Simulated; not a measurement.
# F2, a composed functional: a self-consistent calculation at fixed positions

Program: an electronic-structure code (development build), plane waves with its own PAW datasets. The system is an isolated atom, molecule or cluster in a periodic box.

## Input

Lengths are in Å, energies in eV and positions fractional. Keys for the starting density, mixing and convergence are left out.

```yaml
crystal:
  lattice:
    - [12.453174, 0.0, 0.0]
    - [0.0, 9.972326, 0.0]
    - [0.0, 0.0, 10.678431]
  atoms:
    - { symbol: F, position: [0.689589, 0.403663, 0.606368] }
    - { symbol: F, position: [0.770776, 0.419362, 0.695686] }
kpoints:
  mp_grid: { grid: [1, 1, 1], shift: [0.0, 0.0, 0.0] }
magnetization:
  spin_polarized: false
scf:
  occupations: { method: fermi_dirac }
  lower_state_search: "off"
hamiltonian:
  pseudopotentials: { kind: paw }
  xc: { exchange: { rpw86: 0.65, rpbe: 0.35 }, correlation: lyp }
basis:
  ecutwfc: 420
```

## Result

- Free energy: -1623.3486 eV per cell, -811.6743 eV per atom (its zero depends on the PAW datasets)
- Energy extrapolated to zero smearing: -1623.3486 eV per cell
- Valence electrons: 14
- k-points at the start of the run: 1
- Spin: not polarised

Electrons near each atom are the smooth valence density's integral over a sphere (radii in Å: F 0.96). The spheres may overlap, only waves up to 11 Å⁻¹ are summed, and the values aren't ionic charges.

| Atom | Electrons |
|---|---|
| F 1 | 6.60 |
| F 2 | 6.60 |

Long-wave Fourier components of the smooth valence density, as its integral over the cell times exp(-iG·r), in electrons:

| h k l | d, Å | Re | Im |
|---|---|---|---|
| 1 0 0 | 12.453 | -1.65 | 13.2 |
| 0 0 1 | 10.678 | -7.65 | 10.7 |
| 0 1 0 | 9.972 | -11.5 | -7.17 |
| 1 0 1 | 8.106 | -8.49 | -7.85 |
| 1 0 -1 | 8.106 | 11.8 | -6.39 |
| 1 1 0 | 7.784 | 8.02 | -9.91 |
| 1 -1 0 | 7.784 | -5.47 | -11.9 |
| 0 1 1 | 7.288 | 11.6 | -4.81 |
| 0 1 -1 | 7.288 | 0.85 | 12.9 |
| 1 1 1 | 6.290 | 2.89 | 10.5 |
| 1 1 -1 | 6.290 | -13.0 | -0.76 |
| 1 -1 1 | 6.290 | 11.3 | 2.19 |
| 1 -1 -1 | 6.290 | -6.43 | 11.3 |
| 2 0 0 | 6.227 | -11.0 | -2.81 |

This state isn't known to be the ground state.
